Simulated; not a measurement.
# Se2Na2Cu2, PBE: a self-consistent calculation at fixed positions

Program: an electronic-structure code (development build), plane waves with its own PAW datasets. The cell is strained, with displaced atoms. It was generated, and needn't be a real material.

## Input

Lengths are in Å, energies in eV and positions fractional. Keys for the starting density, mixing and convergence are left out.

```yaml
crystal:
  lattice:
    - [4.227726, 0.063694, 0.047684]
    - [0.063694, 4.099039, 0.022616]
    - [0.079317, 0.03762, 6.830308]
  atoms:
    - { symbol: Se, position: [0.211981, 0.261461, 0.711388] }
    - { symbol: Se, position: [0.743726, 0.758149, 0.289177] }
    - { symbol: Na, position: [0.217295, 0.275088, 0.145575] }
    - { symbol: Na, position: [0.759588, 0.765515, 0.819899] }
    - { symbol: Cu, position: [0.772256, 0.223621, 0.474379] }
    - { symbol: Cu, position: [0.205062, 0.737261, 0.508279] }
kpoints:
  mp_grid: { grid: [4, 5, 3], shift: [0.0, 0.0, 0.5] }
magnetization:
  spin_polarized: false
scf:
  occupations: { method: cold, width: 0.0705 }
  lower_state_search: "off"
hamiltonian:
  pseudopotentials: { kind: paw }
  xc: pbe
basis:
  ecutwfc: 420
```

## Result

- Free energy: -27164.6243 eV per cell, -4527.4374 eV per atom (its zero depends on the PAW datasets)
- Energy extrapolated to zero smearing: -27164.6243 eV per cell
- Valence electrons: 88
- k-points at the start of the run: 31
- Spin: not polarised

Electrons near each atom are the smooth valence density's integral over a sphere (radii in Å: Se 1.40, Na 1.40, Cu 1.40). The spheres may overlap, only waves up to 11 Å⁻¹ are summed, and the values aren't ionic charges.

| Atom | Electrons |
|---|---|
| Se 1 | 15.15 |
| Se 2 | 15.19 |
| Na 3 | 8.27 |
| Na 4 | 8.30 |
| Cu 5 | 18.61 |
| Cu 6 | 18.58 |

Long-wave Fourier components of the smooth valence density, as the integral over the cell of the density times exp(-iG·r), in electrons:

| h k l | d, Å | Re | Im |
|---|---|---|---|
| 0 0 1 | 6.829 | -34.2 | -0.98 |
| 1 0 0 | 4.225 | 11.5 | 0.99 |
| 0 1 0 | 4.097 | 0.69 | 0.24 |
| 1 0 1 | 3.630 | 8.59 | 0.75 |
| 1 0 -1 | 3.557 | -20.4 | -3.98 |
| 0 1 1 | 3.530 | 6.48 | -2.08 |
| 0 1 -1 | 3.497 | -9.66 | -1.25 |
| 0 0 2 | 3.414 | 2.65 | 1.97 |
| 1 1 0 | 2.987 | -6.65 | 4.61 |
| 1 -1 0 | 2.898 | 5.67 | 8.26 |
| 1 1 1 | 2.761 | -28.2 | -6.82 |
| 1 1 -1 | 2.713 | -28.8 | -2.60 |
| 1 0 2 | 2.686 | -22.5 | -4.92 |
| 1 -1 1 | 2.675 | 28.3 | 1.20 |

This state isn't known to be the ground state.
